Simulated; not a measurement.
# Lu4S8Mg2, PBE: a self-consistent calculation at fixed positions

Program: an electronic-structure code (development build), plane waves with its own PAW datasets. The cell matches entry 1536482 of the Crystallography Open Database, at 0.994 times its volume per atom.

## Input

Lengths are in Å, energies in eV and positions fractional. Keys for the starting density, mixing and convergence are left out.

```yaml
crystal:
  lattice:
    - [0.0, 5.463548, 5.463548]
    - [5.463548, 0.0, 5.463548]
    - [5.463548, 5.463548, 0.0]
  atoms:
    - { symbol: Lu, position: [0.625, 0.625, 0.625] }
    - { symbol: Lu, position: [0.125, 0.625, 0.625] }
    - { symbol: Lu, position: [0.625, 0.625, 0.125] }
    - { symbol: Lu, position: [0.625, 0.125, 0.625] }
    - { symbol: S, position: [0.374, 0.374, 0.374] }
    - { symbol: S, position: [0.372, 0.876, 0.876] }
    - { symbol: S, position: [0.374, 0.374, 0.878] }
    - { symbol: S, position: [0.876, 0.372, 0.876] }
    - { symbol: S, position: [0.878, 0.374, 0.374] }
    - { symbol: S, position: [0.876, 0.876, 0.876] }
    - { symbol: S, position: [0.374, 0.878, 0.374] }
    - { symbol: S, position: [0.876, 0.876, 0.372] }
    - { symbol: Mg, position: [0.0, 0.0, 0.0] }
    - { symbol: Mg, position: [0.25, 0.25, 0.25] }
kpoints:
  mp_grid: { grid: [3, 3, 3], shift: [0.0, 0.0, 0.0] }
magnetization:
  spin_polarized: false
scf:
  occupations: { method: cold, width: 0.0454 }
  lower_state_search: "off"
hamiltonian:
  pseudopotentials: { kind: paw }
  xc: pbe
basis:
  ecutwfc: 420
```

## Result

- Free energy: -70019.1258 eV per cell, -5001.3661 eV per atom (its zero depends on the PAW datasets)
- Energy extrapolated to zero smearing: -70019.1258 eV per cell
- Valence electrons: 168
- k-points at the start of the run: 4
- Spin: not polarised

Electrons near each atom are the smooth valence density's integral over a sphere (radii in Å: Lu 1.40, S 1.32, Mg 1.40). The spheres may overlap, only waves up to 11 Å⁻¹ are summed, and the values aren't ionic charges.

| Atom | Electrons |
|---|---|
| Lu 1 | 22.80 |
| Lu 2 | 22.80 |
| Lu 3 | 22.80 |
| Lu 4 | 22.80 |
| S 5 | 5.44 |
| S 6 | 5.44 |
| S 7 | 5.44 |
| S 8 | 5.44 |
| S 9 | 5.44 |
| S 10 | 5.44 |
| S 11 | 5.44 |
| S 12 | 5.44 |
| Mg 13 | 9.29 |
| Mg 14 | 9.29 |

Long-wave Fourier components of the smooth valence density, as its integral over the cell times exp(-iG·r), in electrons:

| h k l | d, Å | Re | Im |
|---|---|---|---|
| 0 1 0 | 6.309 | -22.5 | 22.5 |
| 1 0 0 | 6.309 | -22.5 | 22.5 |
| 0 0 1 | 6.309 | -22.5 | 22.5 |
| 1 1 1 | 6.309 | -22.5 | -22.5 |
| 0 1 -1 | 3.863 | 15.4 | 0.00 |
| 1 0 -1 | 3.863 | 15.4 | 0.00 |
| 1 1 2 | 3.863 | 15.4 | 0.00 |
| 1 2 1 | 3.863 | 15.4 | 0.00 |
| 1 -1 0 | 3.863 | 15.4 | 0.00 |
| 2 1 1 | 3.863 | 15.4 | 0.00 |
| 0 2 1 | 3.295 | 32.9 | 32.9 |
| 2 0 1 | 3.295 | 32.9 | 32.9 |
| 0 1 2 | 3.295 | 32.9 | 32.9 |
| 1 0 2 | 3.295 | 32.9 | 32.9 |

This state isn't known to be the ground state.
